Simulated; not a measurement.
# Pd4As8, r2SCAN: a self-consistent calculation at fixed positions

Program: an electronic-structure code (development build), plane waves with its own PAW datasets. The cell is strained, with displaced atoms. It was generated, and needn't be a real material.

## Input

Lengths are in Å, energies in eV and positions fractional. Keys for the starting density, mixing and convergence are left out.

```yaml
crystal:
  lattice:
    - [6.040852, 0.022593, -0.01856]
    - [0.022593, 6.081573, 0.001599]
    - [-0.01856, 0.001599, 6.055057]
  atoms:
    - { symbol: Pd, position: [0.015777, 0.005554, 0.993531] }
    - { symbol: Pd, position: [0.537459, 0.025928, 0.504272] }
    - { symbol: Pd, position: [0.464855, 0.517373, 0.037466] }
    - { symbol: Pd, position: [0.019455, 0.51535, 0.452692] }
    - { symbol: As, position: [0.411881, 0.41366, 0.397424] }
    - { symbol: As, position: [0.141391, 0.58284, 0.876268] }
    - { symbol: As, position: [0.88257, 0.125389, 0.637611] }
    - { symbol: As, position: [0.622565, 0.916713, 0.084216] }
    - { symbol: As, position: [0.574924, 0.635905, 0.614539] }
    - { symbol: As, position: [0.901076, 0.355272, 0.123881] }
    - { symbol: As, position: [0.125703, 0.884208, 0.392563] }
    - { symbol: As, position: [0.366412, 0.09729, 0.910557] }
kpoints:
  mp_grid: { grid: [3, 3, 3], shift: [0.0, 0.5, 0.5] }
magnetization:
  spin_polarized: false
scf:
  occupations: { method: fermi_dirac }
  lower_state_search: "off"
hamiltonian:
  pseudopotentials: { kind: paw }
  xc: r2scan
basis:
  ecutwfc: 500
```

## Result

- Free energy: -66859.6366 eV per cell, -5571.6364 eV per atom (its zero depends on the PAW datasets)
- Energy extrapolated to zero smearing: -66859.5681 eV per cell
- Valence electrons: 192
- k-points at the start of the run: 14
- Spin: not polarised

Electrons near each atom are the smooth valence density's integral over a sphere (radii in Å: Pd 1.40, As 1.40). The spheres may overlap, only waves up to 11 Å⁻¹ are summed, and the values aren't ionic charges.

| Atom | Electrons |
|---|---|
| Pd 1 | 17.74 |
| Pd 2 | 17.49 |
| Pd 3 | 17.62 |
| Pd 4 | 17.52 |
| As 5 | 14.56 |
| As 6 | 14.22 |
| As 7 | 14.21 |
| As 8 | 14.30 |
| As 9 | 14.28 |
| As 10 | 14.23 |
| As 11 | 14.07 |
| As 12 | 14.43 |

Long-wave Fourier components of the smooth valence density, as the integral over the cell of the density times exp(-iG·r), in electrons:

| h k l | d, Å | Re | Im |
|---|---|---|---|
| 0 1 0 | 6.081 | 1.83 | -2.15 |
| 0 0 1 | 6.055 | 2.26 | -4.41 |
| 1 0 0 | 6.041 | -2.54 | -7.99 |
| 1 1 0 | 4.302 | 7.85 | 6.13 |
| 0 1 1 | 4.292 | 4.72 | 4.48 |
| 0 1 -1 | 4.290 | 7.71 | -11.8 |
| 1 0 -1 | 4.290 | 2.69 | -4.21 |
| 1 -1 0 | 4.270 | -3.88 | 17.1 |
| 1 0 1 | 4.263 | 3.21 | -7.39 |
| 1 1 -1 | 3.514 | 6.50 | -6.73 |
| 1 1 1 | 3.500 | 9.19 | -6.93 |
| 1 -1 -1 | 3.497 | 20.4 | 2.86 |
| 1 -1 1 | 3.482 | 8.18 | 7.42 |
| 0 2 0 | 3.041 | 61.5 | -10.2 |

This state isn't known to be the ground state.
